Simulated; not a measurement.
# Lu4Ba3O9, PBE: a self-consistent calculation at fixed positions

Program: an electronic-structure code (development build), plane waves with its own PAW datasets. The cell matches entry 2002320 of the Crystallography Open Database, at 0.993 times its volume per atom.

## Input

Lengths are in Å, energies in eV and positions fractional. Keys for the starting density, mixing and convergence are left out.

```yaml
crystal:
  lattice:
    - [3.00792, 5.209867, 0.0]
    - [-3.00792, 5.209867, 0.0]
    - [0.0, -3.473244, 8.231624]
  atoms:
    - { symbol: Lu, position: [0.4373, 0.4373, 0.3119] }
    - { symbol: Ba, position: [0.0, 0.0, 0.0] }
    - { symbol: Lu, position: [0.868, 0.868, 0.604] }
    - { symbol: Ba, position: [0.1747, 0.1747, 0.5241] }
    - { symbol: Lu, position: [0.7331, 0.7331, 0.1993] }
    - { symbol: Lu, position: [0.3178, 0.3178, 0.9534] }
    - { symbol: Ba, position: [0.5868, 0.5868, 0.7604] }
    - { symbol: O, position: [0.146, 0.032, 0.771] }
    - { symbol: O, position: [0.593, 0.146, 0.771] }
    - { symbol: O, position: [0.032, 0.593, 0.771] }
    - { symbol: O, position: [0.112, 0.592, 0.417] }
    - { symbol: O, position: [0.713, 0.112, 0.417] }
    - { symbol: O, position: [0.592, 0.713, 0.417] }
    - { symbol: O, position: [0.056, 0.476, 0.108] }
    - { symbol: O, position: [0.576, 0.056, 0.108] }
    - { symbol: O, position: [0.476, 0.576, 0.108] }
kpoints:
  mp_grid: { grid: [4, 4, 3], shift: [0.5, 0.5, 0.0] }
magnetization:
  spin_polarized: false
scf:
  occupations: { method: fermi_dirac, width: 0.0535 }
  lower_state_search: "off"
hamiltonian:
  pseudopotentials: { kind: paw }
  xc: pbe
basis:
  ecutwfc: 420
```

## Result

- Free energy: -81911.6697 eV per cell, -5119.4794 eV per atom (its zero depends on the PAW datasets)
- Energy extrapolated to zero smearing: -81911.6697 eV per cell
- Valence electrons: 184
- k-points at the start of the run: 24
- Spin: not polarised

Electrons near each atom are the smooth valence density's integral over a sphere (radii in Å: Lu 1.40, Ba 1.40, O 0.95). The spheres may overlap, only waves up to 11 Å⁻¹ are summed, and the values aren't ionic charges.

| Atom | Electrons |
|---|---|
| Lu 1 | 23.34 |
| Ba 2 | 7.46 |
| Lu 3 | 23.18 |
| Ba 4 | 7.42 |
| Lu 5 | 23.53 |
| Lu 6 | 23.38 |
| Ba 7 | 7.40 |
| O 8 | 5.68 |
| O 9 | 5.68 |
| O 10 | 5.68 |
| O 11 | 5.70 |
| O 12 | 5.70 |
| O 13 | 5.70 |
| O 14 | 5.78 |
| O 15 | 5.78 |
| O 16 | 5.78 |

Long-wave Fourier components of the smooth valence density, as its integral over the cell times exp(-iG·r), in electrons:

| h k l | d, Å | Re | Im |
|---|---|---|---|
| 0 0 1 | 8.232 | 3.64 | -15.6 |
| 0 1 0 | 5.098 | -15.2 | 9.11 |
| 1 1 -1 | 5.098 | -15.2 | -9.11 |
| 1 0 0 | 5.098 | -15.2 | 9.11 |
| 0 1 -1 | 4.800 | -22.7 | -49.6 |
| 1 1 0 | 4.800 | -22.7 | 49.6 |
| 1 0 -1 | 4.800 | -22.7 | -49.6 |
| 0 0 2 | 4.116 | -7.11 | -4.58 |
| 0 1 1 | 3.982 | -0.92 | 9.04 |
| 1 1 -2 | 3.982 | -0.92 | -9.04 |
| 1 0 1 | 3.982 | -0.92 | 9.04 |
| 1 1 1 | 3.584 | -18.4 | -1.91 |
| 0 1 -2 | 3.584 | -18.4 | 1.91 |
| 1 0 -2 | 3.584 | -18.4 | 1.91 |

This state isn't known to be the ground state.
